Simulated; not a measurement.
# O8Au2Ni2, a composed functional: a self-consistent calculation at fixed positions

Program: an electronic-structure code (development build), plane waves with its own PAW datasets. The cell is a slab in vacuum. It was generated, and needn't be a real material.

## Input

Lengths are in Å, energies in eV and positions fractional. Keys for the starting density, mixing and convergence are left out.

```yaml
crystal:
  lattice:
    - [7.219696, 0.0, 0.0]
    - [-0.054524, -4.907252, 0.0]
    - [0.0, 0.0, 15.75995]
  atoms:
    - { symbol: O, position: [0.675064, 0.303925, 0.030431] }
    - { symbol: O, position: [0.860174, 0.193933, 0.137747] }
    - { symbol: O, position: [0.726969, 0.694906, 0.198581] }
    - { symbol: O, position: [0.536811, 0.785138, 0.089017] }
    - { symbol: O, position: [0.2066, 0.948862, 0.184533] }
    - { symbol: O, position: [0.046526, 0.546211, 0.084661] }
    - { symbol: O, position: [0.174679, 0.046315, 0.040978] }
    - { symbol: O, position: [0.359709, 0.458989, 0.136164] }
    - { symbol: Au, position: [0.092366, 0.24216, 0.149424] }
    - { symbol: Au, position: [0.311918, 0.74599, 0.068547] }
    - { symbol: Ni, position: [0.616426, 0.258428, 0.145584], spin: 2.0 }
    - { symbol: Ni, position: [0.81171, 0.749885, 0.082054], spin: 2.0 }
kpoints:
  mp_grid: { grid: [3, 4, 1], shift: [0.0, 0.0, 0.0] }
magnetization:
  spin_polarized: true
scf:
  occupations: { method: fermi_dirac, width: 0.0351 }
hamiltonian:
  pseudopotentials: { kind: paw }
  xc: { exchange: rpbe, correlation: pbe }
basis:
  ecutwfc: 420
```

## Result

- Free energy: -42540.0770 eV per cell, -3545.0064 eV per atom (its zero depends on the PAW datasets)
- Energy extrapolated to zero smearing: -42540.0672 eV per cell
- Valence electrons: 122
- k-points at the start of the run: 7
- Spin: collinear
- Total spin moment of the cell: about 2.1 μB

Electrons near each atom are the smooth valence density's integral over a sphere (radii in Å: O 0.95, Au 1.40, Ni 1.38). The spheres may overlap, only waves up to 11 Å⁻¹ are summed, and the values aren't ionic charges. The spin moments are the program's own, from other spheres that don't overlap.

| Atom | Electrons | Spin moment, μB |
|---|---|---|
| O 1 | 5.33 | 0.89 |
| O 2 | 5.88 | -0.03 |
| O 3 | 5.31 | 0.97 |
| O 4 | 5.87 | -0.09 |
| O 5 | 5.66 | -0.59 |
| O 6 | 5.74 | -0.08 |
| O 7 | 5.64 | -0.54 |
| O 8 | 5.74 | -0.04 |
| Au 9 | 19.37 | -0.29 |
| Au 10 | 19.32 | -0.23 |
| Ni 11 | 17.72 | 1.08 |
| Ni 12 | 17.40 | 1.26 |

Long-wave Fourier components of the smooth valence density, as its integral over the cell times exp(-iG·r), in electrons:

| h k l | d, Å | Re | Im |
|---|---|---|---|
| 0 0 1 | 15.760 | 87.8 | -74.4 |
| 0 0 2 | 7.880 | 15.9 | -95.0 |
| 1 0 0 | 7.219 | 2.28 | 1.46 |
| 1 0 1 | 6.563 | 3.10 | -2.60 |
| 1 0 -1 | 6.563 | -1.68 | 2.58 |
| 1 0 2 | 5.323 | 0.26 | -5.16 |
| 1 0 -2 | 5.323 | -4.44 | -0.38 |
| 0 0 3 | 5.253 | -36.0 | -60.8 |
| 0 1 0 | 4.907 | -1.28 | 0.58 |
| 0 1 1 | 4.685 | -8.14 | 7.07 |
| 0 1 -1 | 4.685 | 5.23 | 5.32 |
| 1 0 3 | 4.248 | -2.55 | -4.51 |
| 1 0 -3 | 4.248 | -3.36 | -4.25 |
| 0 1 2 | 4.165 | -3.99 | 20.8 |

This state isn't known to be the ground state.
